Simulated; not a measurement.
# Ag4O6C2Cu, PBE: a self-consistent calculation at fixed positions

Program: an electronic-structure code (development build), plane waves with its own PAW datasets. The cell is a crystal's, with a point defect. It was generated, and needn't be a real material.

## Input

Lengths are in Å, energies in eV and positions fractional. Keys for the starting density, mixing and convergence are left out.

```yaml
crystal:
  lattice:
    - [4.960735, -0.032152, -0.010261]
    - [-0.063275, 9.753253, 0.042001]
    - [-0.121303, 0.015044, 3.39478]
  atoms:
    - { symbol: Ag, position: [0.20901, 0.07438, 0.221073] }
    - { symbol: Ag, position: [0.796545, 0.577999, 0.77893] }
    - { symbol: Ag, position: [0.795176, 0.923706, 0.792089] }
    - { symbol: Ag, position: [0.202164, 0.420569, 0.239819] }
    - { symbol: O, position: [0.973985, 0.246772, 0.92012] }
    - { symbol: O, position: [0.029657, 0.749793, 0.106876] }
    - { symbol: O, position: [0.390208, 0.641518, 0.322701] }
    - { symbol: O, position: [0.614674, 0.129213, 0.669857] }
    - { symbol: O, position: [0.598267, 0.364548, 0.655029] }
    - { symbol: O, position: [0.382517, 0.866395, 0.323708] }
    - { symbol: C, position: [0.26187, 0.747557, 0.26292] }
    - { symbol: C, position: [0.733474, 0.255239, 0.722611] }
    - { symbol: Cu, position: [0.754668, 0.159832, 0.195191] }
kpoints:
  mp_grid: { grid: [4, 2, 5], shift: [0.0, 0.0, 0.0] }
magnetization:
  spin_polarized: false
scf:
  occupations: { method: fermi_dirac }
  lower_state_search: "off"
hamiltonian:
  pseudopotentials: { kind: paw }
  xc: pbe
basis:
  ecutwfc: 420
```

## Result

- Free energy: -40882.5456 eV per cell, -3144.8112 eV per atom (its zero depends on the PAW datasets)
- Energy extrapolated to zero smearing: -40882.5172 eV per cell
- Valence electrons: 139
- k-points at the start of the run: 22
- Spin: not polarised

Electrons near each atom are the smooth valence density's integral over a sphere (radii in Å: Ag 1.40, O 0.95, C 1.06, Cu 1.40). The spheres may overlap, only waves up to 11 Å⁻¹ are summed, and the values aren't ionic charges.

| Atom | Electrons |
|---|---|
| Ag 1 | 18.05 |
| Ag 2 | 17.85 |
| Ag 3 | 17.94 |
| Ag 4 | 17.90 |
| O 5 | 6.02 |
| O 6 | 5.98 |
| O 7 | 5.99 |
| O 8 | 5.97 |
| O 9 | 5.90 |
| O 10 | 5.89 |
| C 11 | 6.23 |
| C 12 | 5.76 |
| Cu 13 | 20.61 |

Long-wave Fourier components of the smooth valence density, as its integral over the cell times exp(-iG·r), in electrons:

| h k l | d, Å | Re | Im |
|---|---|---|---|
| 0 1 0 | 9.752 | 10.5 | -15.1 |
| 1 0 0 | 4.957 | 12.1 | 16.3 |
| 0 2 0 | 4.876 | 9.89 | -14.9 |
| 1 -1 0 | 4.442 | -3.87 | 8.90 |
| 1 1 0 | 4.396 | 3.60 | 8.42 |
| 1 -2 0 | 3.498 | -13.3 | -5.64 |
| 1 2 0 | 3.454 | 16.4 | -6.44 |
| 0 0 1 | 3.394 | 12.7 | -16.1 |
| 0 3 0 | 3.251 | -12.4 | -2.56 |
| 0 1 1 | 3.214 | -9.24 | -10.4 |
| 0 1 -1 | 3.197 | 19.7 | 4.83 |
| 1 0 -1 | 2.851 | 62.6 | 7.49 |
| 0 2 1 | 2.797 | -13.6 | 1.36 |
| 0 2 -1 | 2.775 | 8.20 | -11.7 |

This state isn't known to be the ground state.
